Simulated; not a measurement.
# Sb2Ni6, r2SCAN: a self-consistent calculation at fixed positions

Program: an electronic-structure code (development build), plane waves with its own PAW datasets. The cell matches entry 1537947 of the Crystallography Open Database, at 1.030 times its volume per atom.

## Input

Lengths are in Å, energies in eV and positions fractional. Keys for the starting density, mixing and convergence are left out.

```yaml
crystal:
  lattice:
    - [5.40370549, 0.0, 0.0]
    - [0.0, 4.3441752, 0.0]
    - [0.0, 0.0, 4.57143384]
  atoms:
    - { symbol: Sb, position: [0.0, 0.0, 0.33] }
    - { symbol: Sb, position: [0.5, 0.5, 0.67] }
    - { symbol: Ni, position: [0.25, 0.0, 0.833] }
    - { symbol: Ni, position: [0.75, 0.0, 0.833] }
    - { symbol: Ni, position: [0.75, 0.5, 0.167] }
    - { symbol: Ni, position: [0.25, 0.5, 0.167] }
    - { symbol: Ni, position: [0.0, 0.5, 0.67] }
    - { symbol: Ni, position: [0.5, 0.0, 0.33] }
kpoints:
  mp_grid: { grid: [4, 4, 4], shift: [0.0, 0.0, 0.0] }
magnetization:
  spin_polarized: false
scf:
  occupations: { method: fermi_dirac, width: 0.0141 }
  lower_state_search: "off"
hamiltonian:
  pseudopotentials: { kind: paw }
  xc: r2scan
basis:
  ecutwfc: 500
```

## Result

- Free energy: -48070.4680 eV per cell, -6008.8085 eV per atom (its zero depends on the PAW datasets)
- Energy extrapolated to zero smearing: -48070.4666 eV per cell
- Valence electrons: 138
- k-points at the start of the run: 27
- Spin: not polarised

Electrons near each atom are the smooth valence density's integral over a sphere (radii in Å: Sb 1.40, Ni 1.38). The spheres may overlap, only waves up to 11 Å⁻¹ are summed, and the values aren't ionic charges.

| Atom | Electrons |
|---|---|
| Sb 1 | 13.36 |
| Sb 2 | 13.36 |
| Ni 3 | 17.78 |
| Ni 4 | 17.78 |
| Ni 5 | 17.78 |
| Ni 6 | 17.78 |
| Ni 7 | 17.78 |
| Ni 8 | 17.78 |

Long-wave Fourier components of the smooth valence density, as its integral over the cell times exp(-iG·r), in electrons:

| h k l | d, Å | Re | Im |
|---|---|---|---|
| 0 0 1 | 4.571 | 5.19 | 0.00 |
| 1 0 1 | 3.490 | 0.00 | 8.18 |
| 1 0 -1 | 3.490 | 0.00 | -8.18 |
| 1 1 0 | 3.386 | -9.42 | 0.00 |
| 1 -1 0 | 3.386 | -9.42 | 0.00 |
| 0 1 1 | 3.149 | 0.00 | 7.87 |
| 0 1 -1 | 3.149 | 0.00 | -7.87 |
| 1 1 1 | 2.721 | 4.70 | 0.00 |
| 1 1 -1 | 2.721 | 4.70 | 0.00 |
| 1 -1 1 | 2.721 | 4.70 | 0.00 |
| 1 -1 -1 | 2.721 | 4.70 | 0.00 |
| 2 0 0 | 2.702 | -9.67 | 0.00 |
| 2 0 1 | 2.326 | -41.5 | 0.00 |
| 2 0 -1 | 2.326 | -41.5 | 0.00 |

This state isn't known to be the ground state.
